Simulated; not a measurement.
# Mg2Ti2As2, r2SCAN: a self-consistent calculation at fixed positions

Program: an electronic-structure code (development build), plane waves with its own PAW datasets. The cell is a known structure type with other elements put in, then strained and with its atoms displaced. It was generated, and needn't be a real material.

## Input

Lengths are in Å, energies in eV and positions fractional. Keys for the starting density, mixing and convergence are left out.

```yaml
crystal:
  lattice:
    - [0.039064, 3.795172, 0.011955]
    - [3.830986, 0.039064, -0.038489]
    - [2.01013, 1.89379, -7.24856]
  atoms:
    - { symbol: Mg, position: [0.384307, 0.354678, 0.338527] }
    - { symbol: Mg, position: [0.693932, 0.599694, 0.645829] }
    - { symbol: Ti, position: [0.50733, 0.026042, 0.988808] }
    - { symbol: Ti, position: [0.009494, 0.462467, 0.98919] }
    - { symbol: As, position: [0.147322, 0.185008, 0.746782] }
    - { symbol: As, position: [0.943322, 0.86087, 0.265078] }
kpoints:
  mp_grid: { grid: [5, 5, 3], shift: [0.5, 0.0, 0.5] }
magnetization:
  spin_polarized: false
scf:
  occupations: { method: cold, width: 0.0992 }
  lower_state_search: "off"
hamiltonian:
  pseudopotentials: { kind: paw }
  xc: r2scan
basis:
  ecutwfc: 500
```

## Result

- Free energy: -18593.4773 eV per cell, -3098.9129 eV per atom (its zero depends on the PAW datasets)
- Energy extrapolated to zero smearing: -18593.4776 eV per cell
- Valence electrons: 74
- k-points at the start of the run: 38
- Spin: not polarised

Electrons near each atom are the smooth valence density's integral over a sphere (radii in Å: Mg 1.40, Ti 1.40, As 1.40). The spheres may overlap, only waves up to 11 Å⁻¹ are summed, and the values aren't ionic charges.

| Atom | Electrons |
|---|---|
| Mg 1 | 8.98 |
| Mg 2 | 9.12 |
| Ti 3 | 11.19 |
| Ti 4 | 11.21 |
| As 5 | 14.57 |
| As 6 | 14.38 |

Long-wave Fourier components of the smooth valence density, as its integral over the cell times exp(-iG·r), in electrons:

| h k l | d, Å | Re | Im |
|---|---|---|---|
| 0 0 1 | 7.234 | 9.71 | 1.05 |
| 0 1 1 | 3.721 | 16.3 | -7.30 |
| 0 1 0 | 3.684 | 0.83 | -6.73 |
| 1 0 0 | 3.676 | 8.99 | -3.14 |
| 1 0 1 | 3.664 | 6.32 | -3.02 |
| 0 0 2 | 3.617 | -11.2 | 3.51 |
| 0 1 2 | 3.030 | 0.55 | 2.91 |
| 1 0 -1 | 2.992 | 0.76 | -1.02 |
| 1 0 2 | 2.973 | -2.84 | 3.96 |
| 0 1 -1 | 2.970 | -4.10 | 0.23 |
| 1 1 1 | 2.724 | 16.1 | -9.95 |
| 1 -1 0 | 2.668 | 16.5 | -6.23 |
| 1 1 2 | 2.557 | -24.0 | -1.28 |
| 1 1 0 | 2.541 | -16.0 | 1.05 |

This state isn't known to be the ground state.
